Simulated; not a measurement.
# Ag2Cr2Se4, PBEsol +U: a self-consistent calculation at fixed positions

Program: an electronic-structure code (development build), plane waves with its own PAW datasets. The cell is a known structure type with other elements put in, at an estimated volume. It was generated, and needn't be a real material.

## Input

Lengths are in Å, energies in eV and positions fractional. Keys for the starting density, mixing and convergence are left out.

```yaml
crystal:
  lattice:
    - [0.0, 5.895011, 0.0]
    - [5.895011, 0.0, 0.0]
    - [2.947506, 2.947506, -5.353332]
  atoms:
    - { symbol: Ag, position: [0.0, 0.0, 0.0] }
    - { symbol: Ag, position: [0.75, 0.25, 0.5] }
    - { symbol: Cr, position: [0.5, 0.5, 0.0] }
    - { symbol: Cr, position: [0.25, 0.75, 0.5] }
    - { symbol: Se, position: [0.375, 0.4133, 0.75] }
    - { symbol: Se, position: [0.5867, 0.125, 0.25] }
    - { symbol: Se, position: [0.875, 0.8367, 0.75] }
    - { symbol: Se, position: [0.1633, 0.625, 0.25] }
kpoints:
  mp_grid: { grid: [4, 4, 4], shift: [0.0, 0.0, 0.5] }
magnetization:
  spin_polarized: true
  magnetic_field: 19.93
scf:
  occupations: { method: fermi_dirac, width: 0.0402 }
hamiltonian:
  pseudopotentials: { kind: paw }
  xc: pbesol
  hubbard:
    projectors: all-electron-ortho-atomic
    sites: [{ species: Cr, l: d, u_eff: 3.82 }]
basis:
  ecutwfc: 420
```

## Result

- Free energy: -43435.8384 eV per cell, -5429.4798 eV per atom (its zero depends on the PAW datasets)
- Energy extrapolated to zero smearing: -43435.8329 eV per cell
- Valence electrons: 130
- k-points at the start of the run: 11
- Spin: collinear
- Total spin moment of the cell: about 6.0 μB

Electrons near each atom are the smooth valence density's integral over a sphere (radii in Å: Ag 1.40, Cr 1.40, Se 1.40). The spheres may overlap, only waves up to 11 Å⁻¹ are summed, and the values aren't ionic charges. The spin moments are the program's own, from other spheres that don't overlap.

| Atom | Electrons | Spin moment, μB |
|---|---|---|
| Ag 1 | 18.06 | -0.10 |
| Ag 2 | 18.06 | -0.10 |
| Cr 3 | 13.47 | 3.22 |
| Cr 4 | 13.47 | 3.22 |
| Se 5 | 15.20 | -0.24 |
| Se 6 | 15.20 | -0.24 |
| Se 7 | 15.20 | -0.24 |
| Se 8 | 15.20 | -0.24 |

Long-wave Fourier components of the smooth valence density, as its integral over the cell times exp(-iG·r), in electrons:

| h k l | d, Å | Re | Im |
|---|---|---|---|
| 0 1 0 | 5.164 | -0.27 | 0.27 |
| 0 1 1 | 5.164 | -0.27 | -0.27 |
| 1 0 0 | 5.164 | -0.27 | -0.27 |
| 1 0 1 | 5.164 | -0.27 | 0.27 |
| 1 1 0 | 3.289 | 46.6 | 44.7 |
| 1 -1 1 | 3.289 | 46.6 | 44.7 |
| 1 -1 -1 | 3.289 | 46.6 | -44.7 |
| 1 1 2 | 3.289 | 46.6 | -44.7 |
| 0 1 2 | 3.053 | 7.03 | -7.03 |
| 0 1 -1 | 3.053 | 7.03 | 7.03 |
| 1 0 2 | 3.053 | 7.03 | 7.03 |
| 1 0 -1 | 3.053 | 7.03 | -7.03 |
| 0 2 1 | 2.947 | 2.90 | 0.00 |
| 2 0 1 | 2.947 | 2.90 | 0.00 |

This state isn't known to be the ground state.
